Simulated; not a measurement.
# AgZn, r2SCAN: a self-consistent calculation at fixed positions

Program: an electronic-structure code (development build), plane waves with its own PAW datasets. The cell is a slab in vacuum. It was generated, and needn't be a real material.

## Input

Lengths are in Å, energies in eV and positions fractional. Keys for the starting density, mixing and convergence are left out.

```yaml
crystal:
  lattice:
    - [4.503385, 0.0, 0.0]
    - [-2.267557, 3.927245, 0.0]
    - [0.0, 0.0, 14.330375]
  atoms:
    - { symbol: Ag, position: [0.756213, 0.248202, 0.090004] }
    - { symbol: Zn, position: [0.420029, 0.54182, 0.031884] }
kpoints:
  mp_grid: { grid: [5, 5, 1], shift: [0.0, 0.0, 0.0] }
magnetization:
  spin_polarized: false
scf:
  occupations: { method: cold, width: 0.0106 }
  lower_state_search: "off"
hamiltonian:
  pseudopotentials: { kind: paw }
  xc: r2scan
basis:
  ecutwfc: 500
```

## Result

- Free energy: -10927.4048 eV per cell, -5463.7024 eV per atom (its zero depends on the PAW datasets)
- Energy extrapolated to zero smearing: -10927.4047 eV per cell
- Valence electrons: 31
- k-points at the start of the run: 13
- Spin: not polarised

Electrons near each atom are the smooth valence density's integral over a sphere (radii in Å: Ag 1.40, Zn 1.40). The spheres may overlap, only waves up to 11 Å⁻¹ are summed, and the values aren't ionic charges.

| Atom | Electrons |
|---|---|
| Ag 1 | 17.94 |
| Zn 2 | 10.92 |

Long-wave Fourier components of the smooth valence density, as its integral over the cell times exp(-iG·r), in electrons:

| h k l | d, Å | Re | Im |
|---|---|---|---|
| 0 0 1 | 14.330 | 27.3 | -12.3 |
| 0 0 2 | 7.165 | 17.8 | -20.3 |
| 0 0 3 | 4.777 | 6.49 | -21.7 |
| 0 1 0 | 3.927 | -8.98 | -12.3 |
| 1 -1 0 | 3.914 | -7.92 | 7.26 |
| 1 0 0 | 3.900 | -7.68 | 10.2 |
| 0 1 1 | 3.788 | -16.0 | -8.17 |
| 0 1 -1 | 3.788 | -1.44 | -11.6 |
| 1 -1 1 | 3.775 | -3.98 | 13.3 |
| 1 -1 -1 | 3.775 | -7.34 | 0.55 |
| 1 0 1 | 3.763 | -0.69 | 9.18 |
| 1 0 -1 | 3.763 | -14.3 | 6.49 |
| 0 0 4 | 3.583 | -2.57 | -17.7 |
| 0 1 2 | 3.444 | -19.5 | -0.49 |

This state isn't known to be the ground state.
